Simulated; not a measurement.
# Pd4Pb2Tl2, PBE0: a self-consistent calculation at fixed positions

Program: an electronic-structure code (development build), plane waves with its own PAW datasets. The cell is a known structure type with other elements put in, then strained and with its atoms displaced. It was generated, and needn't be a real material.

## Input

Lengths are in Å, energies in eV and positions fractional. Keys for the starting density, mixing and convergence are left out.

```yaml
crystal:
  lattice:
    - [3.499217, 4.245261, -0.002804]
    - [3.492232, -4.239488, -0.000573]
    - [-1.700579, -4.5e-05, -5.179251]
  atoms:
    - { symbol: Pd, position: [0.953164, 0.945344, 0.454361] }
    - { symbol: Pd, position: [0.548332, 0.563905, 0.469456] }
    - { symbol: Pd, position: [0.171531, 0.65363, 0.118461] }
    - { symbol: Pd, position: [0.674779, 0.17109, 0.134112] }
    - { symbol: Pb, position: [0.100862, 0.10425, 0.996] }
    - { symbol: Pb, position: [0.648732, 0.646384, 0.052086] }
    - { symbol: Tl, position: [0.480819, 0.096699, 0.583051] }
    - { symbol: Tl, position: [0.056855, 0.526236, 0.579638] }
kpoints:
  mp_grid: { grid: [2, 2, 2], shift: [0, 0, 0] }
magnetization:
  spin_polarized: false
scf:
  occupations: { method: fermi_dirac }
hamiltonian:
  pseudopotentials: { kind: paw }
  xc: pbe0
basis:
  ecutwfc: 420
```

## Result

The hybrid ran on the mesh above. Its free energy and density were then corrected to a 4×4×4 mesh, by adding the change that a PBE run showed between the two meshes.

- Free energy: -74603.5558 eV per cell, -9325.4445 eV per atom (its zero depends on the PAW datasets)
- Valence electrons: 126
- k-points at the start of the run: 8
- Spin: not polarised

Electrons near each atom are the smooth valence density's integral over a sphere (radii in Å: Pd 1.40, Pb 1.40, Tl 1.40). The spheres may overlap, only waves up to 11 Å⁻¹ are summed, and the values aren't ionic charges.

| Atom | Electrons |
|---|---|
| Pd 1 | 17.57 |
| Pd 2 | 17.49 |
| Pd 3 | 17.47 |
| Pd 4 | 17.45 |
| Pb 5 | 12.07 |
| Pb 6 | 12.26 |
| Tl 7 | 11.34 |
| Tl 8 | 11.39 |

Long-wave Fourier components of the smooth valence density, as its integral over the cell times exp(-iG·r), in electrons:

| h k l | d, Å | Re | Im |
|---|---|---|---|
| 1 0 0 | 5.235 | 2.08 | 6.78 |
| 0 1 0 | 5.226 | -0.80 | 8.26 |
| 0 0 1 | 5.180 | -4.78 | -22.5 |
| 1 -1 0 | 4.242 | 3.88 | -1.64 |
| 1 0 -1 | 4.238 | -4.10 | -4.22 |
| 0 1 -1 | 4.235 | -3.47 | -5.87 |
| 1 1 0 | 3.322 | 19.2 | 12.5 |
| 1 1 -1 | 3.303 | -8.32 | 13.8 |
| 1 0 1 | 3.300 | 9.65 | -2.86 |
| 0 1 1 | 3.297 | 6.34 | -4.24 |
| 1 -1 1 | 3.283 | -11.5 | 6.83 |
| 1 -1 -1 | 3.281 | -17.5 | 0.76 |
| 2 0 0 | 2.618 | 15.5 | -31.9 |
| 0 2 0 | 2.613 | 13.4 | -38.9 |

This state isn't known to be the ground state.
